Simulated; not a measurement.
# Ce2C4B4, PBE: a self-consistent calculation at fixed positions

Program: an electronic-structure code (development build), plane waves with its own PAW datasets. The cell is strained, with displaced atoms. It was generated, and needn't be a real material.

## Input

Lengths are in Å, energies in eV and positions fractional. Keys for the starting density, mixing and convergence are left out.

```yaml
crystal:
  lattice:
    - [5.237463, 0.076243, 0.027336]
    - [0.076243, 5.391659, 0.032357]
    - [0.019475, 0.023053, 3.783533]
  atoms:
    - { symbol: Ce, position: [0.002737, 0.987809, 0.995066] }
    - { symbol: Ce, position: [0.499646, 0.490176, 0.977108] }
    - { symbol: C, position: [0.117206, 0.655326, 0.513418] }
    - { symbol: C, position: [0.350498, 0.14425, 0.494451] }
    - { symbol: C, position: [0.856115, 0.331418, 0.52391] }
    - { symbol: C, position: [0.650882, 0.878761, 0.517015] }
    - { symbol: B, position: [0.342251, 0.849419, 0.490784] }
    - { symbol: B, position: [0.157566, 0.366544, 0.523874] }
    - { symbol: B, position: [0.629058, 0.151245, 0.506969] }
    - { symbol: B, position: [0.884614, 0.64427, 0.518613] }
kpoints:
  mp_grid: { grid: [4, 4, 5], shift: [0.0, 0.5, 0.5] }
magnetization:
  spin_polarized: false
scf:
  occupations: { method: fermi_dirac }
  lower_state_search: "off"
hamiltonian:
  pseudopotentials: { kind: paw }
  xc: pbe
basis:
  ecutwfc: 420
```

## Result

- Free energy: -14778.4729 eV per cell, -1477.8473 eV per atom (its zero depends on the PAW datasets)
- Energy extrapolated to zero smearing: -14778.3168 eV per cell
- Valence electrons: 52
- k-points at the start of the run: 40
- Spin: not polarised

Electrons near each atom are the smooth valence density's integral over a sphere (radii in Å: Ce 1.40, C 1.06, B 1.15). The spheres may overlap, only waves up to 11 Å⁻¹ are summed, and the values aren't ionic charges.

| Atom | Electrons |
|---|---|
| Ce 1 | 9.47 |
| Ce 2 | 9.44 |
| C 3 | 4.75 |
| C 4 | 4.42 |
| C 5 | 4.20 |
| C 6 | 4.21 |
| B 7 | 3.69 |
| B 8 | 3.86 |
| B 9 | 4.27 |
| B 10 | 4.29 |

Long-wave Fourier components of the smooth valence density, as its integral over the cell times exp(-iG·r), in electrons:

| h k l | d, Å | Re | Im |
|---|---|---|---|
| 0 1 0 | 5.390 | 0.75 | -0.24 |
| 1 0 0 | 5.236 | 0.80 | -0.40 |
| 1 1 0 | 3.810 | 5.90 | 2.19 |
| 0 0 1 | 3.783 | -6.30 | 2.52 |
| 1 -1 0 | 3.703 | 4.86 | -1.55 |
| 0 1 1 | 3.114 | -0.41 | -0.67 |
| 1 0 1 | 3.081 | -1.01 | 0.03 |
| 0 1 -1 | 3.079 | -0.56 | 1.34 |
| 1 0 -1 | 3.052 | -0.04 | 0.04 |
| 1 1 1 | 2.706 | 12.2 | -0.27 |
| 0 2 0 | 2.695 | 3.66 | 0.90 |
| 1 1 -1 | 2.664 | 12.1 | -0.91 |
| 1 -1 -1 | 2.648 | 12.6 | -0.28 |
| 1 -1 1 | 2.645 | 12.0 | 0.16 |

This state isn't known to be the ground state.
